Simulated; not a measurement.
# RhNb, a composed functional: a self-consistent calculation at fixed positions

Program: an electronic-structure code (development build), plane waves with its own PAW datasets. The cell is a known structure type with other elements put in, at an estimated volume. It was generated, and needn't be a real material.

## Input

Lengths are in Å, energies in eV and positions fractional. Keys for the starting density, mixing and convergence are left out.

```yaml
crystal:
  lattice:
    - [2.874626, 0.0, 0.0]
    - [0.0, 2.874626, 0.0]
    - [0.0, 0.0, 3.759288]
  atoms:
    - { symbol: Rh, position: [0.0, 0.0, 0.0] }
    - { symbol: Nb, position: [0.5, 0.5, 0.5] }
kpoints:
  mp_grid: { grid: [4, 4, 3], shift: [0, 0, 0] }
magnetization:
  spin_polarized: false
scf:
  occupations: { method: fermi_dirac }
hamiltonian:
  pseudopotentials: { kind: paw }
  xc:
    exchange: pbe
    correlation: pbe
    exx: { coeff: 0.424, omega: 0.229 }
basis:
  ecutwfc: 420
```

## Result

The hybrid ran on the mesh above. Its free energy and density were then corrected to a 6×6×5 mesh, by adding the change that a PBE run showed between the two meshes.

- Free energy: -10963.0132 eV per cell, -5481.5066 eV per atom (its zero depends on the PAW datasets)
- Valence electrons: 30
- k-points at the start of the run: 12
- Spin: not polarised

Electrons near each atom are the smooth valence density's integral over a sphere (radii in Å: Rh 1.40, Nb 1.40). The spheres may overlap, only waves up to 11 Å⁻¹ are summed, and the values aren't ionic charges.

| Atom | Electrons |
|---|---|
| Rh 1 | 16.58 |
| Nb 2 | 11.38 |

Long-wave Fourier components of the smooth valence density, as its integral over the cell times exp(-iG·r), in electrons:

| h k l | d, Å | Re | Im |
|---|---|---|---|
| 0 0 1 | 3.759 | 4.22 | 0.00 |
| 0 1 0 | 2.875 | 4.00 | 0.00 |
| 1 0 0 | 2.875 | 4.00 | 0.00 |
| 0 1 1 | 2.284 | 12.6 | 0.00 |
| 0 1 -1 | 2.284 | 12.6 | 0.00 |
| 1 0 1 | 2.284 | 12.6 | 0.00 |
| 1 0 -1 | 2.284 | 12.6 | 0.00 |
| 1 1 0 | 2.033 | 10.5 | 0.00 |
| 1 -1 0 | 2.033 | 10.5 | 0.00 |
| 0 0 2 | 1.880 | 9.23 | 0.00 |
| 1 1 1 | 1.788 | 2.58 | 0.00 |
| 1 1 -1 | 1.788 | 2.58 | 0.00 |
| 1 -1 1 | 1.788 | 2.58 | 0.00 |
| 1 -1 -1 | 1.788 | 2.58 | 0.00 |

This state isn't known to be the ground state.
